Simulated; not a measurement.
# HoRh3B, RPBE: a self-consistent calculation at fixed positions

Program: an electronic-structure code (development build), plane waves with its own PAW datasets. The cell is disordered. It was generated, and needn't be a real material.

## Input

Lengths are in Å, energies in eV and positions fractional. Keys for the starting density, mixing and convergence are left out.

```yaml
crystal:
  lattice:
    - [4.507518, -0.599817, 0.279091]
    - [-1.318977, 3.758471, 0.527838]
    - [-0.271934, -0.899243, 4.615115]
  atoms:
    - { symbol: Ho, position: [0.714599, 0.986354, 0.5561] }
    - { symbol: Rh, position: [0.30007, 0.010802, 0.168797] }
    - { symbol: Rh, position: [0.319062, 0.294939, 0.713419] }
    - { symbol: Rh, position: [0.730146, 0.63678, 0.055457] }
    - { symbol: B, position: [0.00875, 0.323985, 0.054441] }
kpoints:
  mp_grid: { grid: [5, 5, 4], shift: [0.0, 0.0, 0.5] }
magnetization:
  spin_polarized: false
scf:
  occupations: { method: fermi_dirac }
  lower_state_search: "off"
hamiltonian:
  pseudopotentials: { kind: paw }
  xc: rpbe
basis:
  ecutwfc: 420
```

## Result

- Free energy: -30715.6203 eV per cell, -6143.1241 eV per atom (its zero depends on the PAW datasets)
- Energy extrapolated to zero smearing: -30715.2789 eV per cell
- Valence electrons: 75
- k-points at the start of the run: 50
- Spin: not polarised

Electrons near each atom are the smooth valence density's integral over a sphere (radii in Å: Ho 1.40, Rh 1.40, B 1.15). The spheres may overlap, only waves up to 11 Å⁻¹ are summed, and the values aren't ionic charges.

| Atom | Electrons |
|---|---|
| Ho 1 | 19.30 |
| Rh 2 | 16.53 |
| Rh 3 | 16.67 |
| Rh 4 | 16.65 |
| B 5 | 2.72 |

Long-wave Fourier components of the smooth valence density, as its integral over the cell times exp(-iG·r), in electrons:

| h k l | d, Å | Re | Im |
|---|---|---|---|
| 0 0 1 | 4.707 | 2.68 | 1.86 |
| 1 0 0 | 4.091 | -12.8 | 4.30 |
| 0 1 0 | 3.608 | 15.2 | -3.54 |
| 1 -1 0 | 3.603 | 16.5 | -3.86 |
| 1 0 1 | 3.112 | 2.02 | -7.94 |
| 1 0 -1 | 3.063 | 2.62 | -2.74 |
| 1 -1 1 | 2.910 | -7.67 | -12.5 |
| 0 1 -1 | 2.892 | -24.6 | 12.0 |
| 0 1 1 | 2.835 | -2.58 | 2.35 |
| 1 -1 -1 | 2.814 | 18.7 | -29.3 |
| 0 0 2 | 2.353 | 3.45 | -23.8 |
| 1 1 0 | 2.258 | -17.9 | 1.61 |
| 2 -1 0 | 2.254 | -17.8 | 1.55 |
| 2 -1 1 | 2.058 | 21.6 | 9.81 |

This state isn't known to be the ground state.
